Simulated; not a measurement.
# Rh2F6, PBE +U: a self-consistent calculation at fixed positions

Program: an electronic-structure code (development build), plane waves with its own PAW datasets. The cell is a known structure type with other elements put in, then strained and with its atoms displaced. It was generated, and needn't be a real material.

## Input

Lengths are in Å, energies in eV and positions fractional. Keys for the starting density, mixing and convergence are left out.

```yaml
crystal:
  lattice:
    - [-0.005072, -2.809818, 4.194847]
    - [2.31922, -1.638944, -4.207251]
    - [3.153249, 1.631197, 4.195293]
  atoms:
    - { symbol: Rh, position: [0.981296, 0.992326, 0.991186] }
    - { symbol: Rh, position: [0.500324, 0.495828, 0.511212] }
    - { symbol: F, position: [0.394132, 0.878264, 0.739262] }
    - { symbol: F, position: [0.087789, 0.255363, 0.77179] }
    - { symbol: F, position: [0.752047, 0.589678, 0.75489] }
    - { symbol: F, position: [0.60423, 0.097517, 0.250644] }
    - { symbol: F, position: [0.916486, 0.76861, 0.241044] }
    - { symbol: F, position: [0.233846, 0.402069, 0.266112] }
kpoints:
  mp_grid: { grid: [4, 4, 4], shift: [0.0, 0.5, 0.5] }
magnetization:
  spin_polarized: true
scf:
  occupations: { method: fermi_dirac, width: 0.0108 }
hamiltonian:
  pseudopotentials: { kind: paw }
  xc: pbe
  hubbard:
    projectors: all-electron-ortho-atomic
    sites: [{ species: Rh, l: d, u_eff: 0.98 }]
    double_counting: amf
basis:
  ecutwfc: 420
```

## Result

- Free energy: -17652.0167 eV per cell, -2206.5021 eV per atom (its zero depends on the PAW datasets)
- Energy extrapolated to zero smearing: -17652.0167 eV per cell
- Valence electrons: 76
- k-points at the start of the run: 32
- Spin: collinear, with every site's spin moment under 0.01 μB

Electrons near each atom are the smooth valence density's integral over a sphere (radii in Å: Rh 1.40, F 0.96). The spheres may overlap, only waves up to 11 Å⁻¹ are summed, and the values aren't ionic charges.

| Atom | Electrons |
|---|---|
| Rh 1 | 16.55 |
| Rh 2 | 16.25 |
| F 3 | 6.70 |
| F 4 | 6.72 |
| F 5 | 6.71 |
| F 6 | 6.72 |
| F 7 | 6.67 |
| F 8 | 6.66 |

Long-wave Fourier components of the smooth valence density, as the integral over the cell of the density times exp(-iG·r), in electrons:

| h k l | d, Å | Re | Im |
|---|---|---|---|
| 0 0 1 | 4.633 | 0.33 | 1.60 |
| 1 -1 1 | 4.199 | 0.81 | 2.12 |
| 0 1 0 | 4.167 | -0.25 | 0.71 |
| 1 0 0 | 4.140 | 1.45 | 1.33 |
| 1 -1 0 | 3.707 | 24.7 | 1.88 |
| 0 1 -1 | 3.697 | 26.4 | 2.43 |
| 1 0 1 | 3.693 | 26.6 | 1.34 |
| 1 -1 2 | 2.733 | 16.4 | 0.82 |
| 0 1 1 | 2.720 | 17.2 | -1.10 |
| 1 0 -1 | 2.706 | 18.9 | 2.41 |
| 1 -2 1 | 2.538 | 1.57 | -0.08 |
| 2 -1 1 | 2.524 | 3.52 | 1.44 |
| 1 1 0 | 2.507 | 5.20 | 1.53 |
| 1 0 2 | 2.347 | 0.02 | 4.19 |

This state isn't known to be the ground state.
